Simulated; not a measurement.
# W2BiCuO8, PBE +U: a self-consistent calculation at fixed positions

Program: an electronic-structure code (development build), plane waves with its own PAW datasets. The cell matches entry 2002544 of the Crystallography Open Database, at 1.007 times its volume per atom.

## Input

Lengths are in Å, energies in eV and positions fractional. Keys for the starting density, mixing and convergence are left out.

```yaml
crystal:
  lattice:
    - [6.08880614, 0.0, 0.0]
    - [-2.11355954, 5.71981887, 0.0]
    - [-0.16287607, -2.10316426, 4.55330226]
  atoms:
    - { symbol: W, position: [0.0449, 0.6198, 0.3987], spin: 1.0 }
    - { symbol: W, position: [0.3816, 0.5812, 0.8943], spin: 1.0 }
    - { symbol: Bi, position: [0.7119, 0.0995, 0.6489] }
    - { symbol: Cu, position: [0.2125, 0.1007, 0.1463], spin: 1.0 }
    - { symbol: O, position: [0.167, 0.794, 0.186] }
    - { symbol: O, position: [0.943, 0.847, 0.621] }
    - { symbol: O, position: [0.796, 0.367, 0.119] }
    - { symbol: O, position: [0.204, 0.392, 0.102] }
    - { symbol: O, position: [0.497, 0.365, 0.647] }
    - { symbol: O, position: [0.66, 0.815, 0.096] }
    - { symbol: O, position: [0.047, 0.411, 0.617] }
    - { symbol: O, position: [0.371, 0.792, 0.685] }
kpoints:
  mp_grid: { grid: [3, 4, 4], shift: [0.5, 0.5, 0.5] }
magnetization:
  spin_polarized: true
scf:
  occupations: { method: methfessel_paxton, width: 0.222 }
  lower_state_search: "off"
hamiltonian:
  pseudopotentials: { kind: paw }
  xc: pbe
  hubbard:
    projectors: all-electron-ortho-atomic
    sites: [{ species: Cu, l: d, u_eff: 3.19 }]
basis:
  ecutwfc: 420
```

## Result

- Free energy: -44330.7799 eV per cell, -3694.2317 eV per atom (its zero depends on the PAW datasets)
- Energy extrapolated to zero smearing: -44330.7799 eV per cell
- Valence electrons: 110
- k-points at the start of the run: 24
- Spin: collinear, with every site's spin moment under 0.01 μB

Electrons near each atom are the smooth valence density's integral over a sphere (radii in Å: W 1.40, Bi 1.40, Cu 1.40, O 0.95). The spheres may overlap, only waves up to 11 Å⁻¹ are summed, and the values aren't ionic charges.

| Atom | Electrons |
|---|---|
| W 1 | 14.00 |
| W 2 | 13.62 |
| Bi 3 | 12.56 |
| Cu 4 | 18.72 |
| O 5 | 5.86 |
| O 6 | 5.80 |
| O 7 | 5.78 |
| O 8 | 5.80 |
| O 9 | 5.73 |
| O 10 | 5.76 |
| O 11 | 5.78 |
| O 12 | 5.78 |

Eigenvalues of the Hubbard occupation matrices (spin up; spin down):

- Cu 4 3d: 0.92 0.98 0.99 1.00 1.00; 0.92 0.98 0.99 1.00 1.00

Long-wave Fourier components of the smooth valence density, as the integral over the cell of the density times exp(-iG·r), in electrons:

| h k l | d, Å | Re | Im |
|---|---|---|---|
| 1 0 0 | 5.607 | 7.86 | -19.8 |
| 0 1 0 | 5.193 | -2.04 | 1.24 |
| 1 -1 0 | 4.868 | -5.26 | 4.26 |
| 0 0 1 | 4.553 | 5.10 | -2.79 |
| 0 1 -1 | 4.479 | 2.74 | 0.71 |
| 1 0 -1 | 3.918 | 5.52 | 2.43 |
| 1 -1 1 | 3.784 | -1.70 | -1.72 |
| 1 1 -1 | 3.271 | 16.5 | -36.7 |
| 1 0 1 | 3.246 | -23.0 | -28.9 |
| 1 1 0 | 3.234 | 1.41 | 4.16 |
| 2 -1 0 | 3.003 | -14.1 | -23.9 |
| 1 -1 -1 | 3.001 | 32.8 | 9.28 |
| 1 -2 1 | 2.900 | 17.4 | -27.9 |
| 0 1 1 | 2.877 | -0.52 | -8.94 |

This state isn't known to be the ground state.
